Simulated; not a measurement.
# Si2Se2Zr2, r2SCAN: a self-consistent calculation at fixed positions

Program: an electronic-structure code (development build), plane waves with its own PAW datasets. The cell is strained, with displaced atoms. It was generated, and needn't be a real material.

## Input

Lengths are in Å, energies in eV and positions fractional. Keys for the starting density, mixing and convergence are left out.

```yaml
crystal:
  lattice:
    - [3.581495, -0.042823, -0.060315]
    - [-0.042823, 3.640902, -0.012113]
    - [-0.139138, -0.027942, 8.230345]
  atoms:
    - { symbol: Si, position: [0.962727, 0.99623, 0.978944] }
    - { symbol: Si, position: [0.472522, 0.563483, 0.971383] }
    - { symbol: Se, position: [0.511914, 0.986838, 0.657435] }
    - { symbol: Se, position: [0.935744, 0.53456, 0.385356] }
    - { symbol: Zr, position: [0.561702, 0.008392, 0.268843] }
    - { symbol: Zr, position: [0.906272, 0.505344, 0.732375] }
kpoints:
  mp_grid: { grid: [5, 5, 3], shift: [0.0, 0.5, 0.0] }
magnetization:
  spin_polarized: false
scf:
  occupations: { method: fermi_dirac }
  lower_state_search: "off"
hamiltonian:
  pseudopotentials: { kind: paw }
  xc: r2scan
basis:
  ecutwfc: 500
```

## Result

- Free energy: -20628.2836 eV per cell, -3438.0473 eV per atom (its zero depends on the PAW datasets)
- Energy extrapolated to zero smearing: -20628.2639 eV per cell
- Valence electrons: 64
- k-points at the start of the run: 38
- Spin: not polarised

Electrons near each atom are the smooth valence density's integral over a sphere (radii in Å: Si 1.40, Se 1.40, Zr 1.40). The spheres may overlap, only waves up to 11 Å⁻¹ are summed, and the values aren't ionic charges.

| Atom | Electrons |
|---|---|
| Si 1 | 3.60 |
| Si 2 | 3.63 |
| Se 3 | 15.55 |
| Se 4 | 15.45 |
| Zr 5 | 10.13 |
| Zr 6 | 10.50 |

Long-wave Fourier components of the smooth valence density, as the integral over the cell of the density times exp(-iG·r), in electrons:

| h k l | d, Å | Re | Im |
|---|---|---|---|
| 0 0 1 | 8.227 | -15.3 | 3.74 |
| 0 0 2 | 4.113 | -15.0 | 2.31 |
| 0 1 0 | 3.640 | 0.27 | 4.26 |
| 1 0 0 | 3.579 | -1.54 | 12.5 |
| 0 1 -1 | 3.338 | 2.03 | -5.78 |
| 1 0 -1 | 3.324 | -2.63 | 0.79 |
| 0 1 1 | 3.320 | 2.39 | 2.19 |
| 1 0 1 | 3.242 | -0.43 | -9.81 |
| 1 0 -2 | 2.747 | 8.90 | -21.4 |
| 0 0 3 | 2.742 | 20.6 | -6.12 |
| 0 1 -2 | 2.736 | -3.75 | 17.5 |
| 0 1 2 | 2.716 | -6.58 | -16.7 |
| 1 0 2 | 2.656 | 2.48 | 11.9 |
| 1 -1 0 | 2.583 | -25.0 | -4.96 |

This state isn't known to be the ground state.
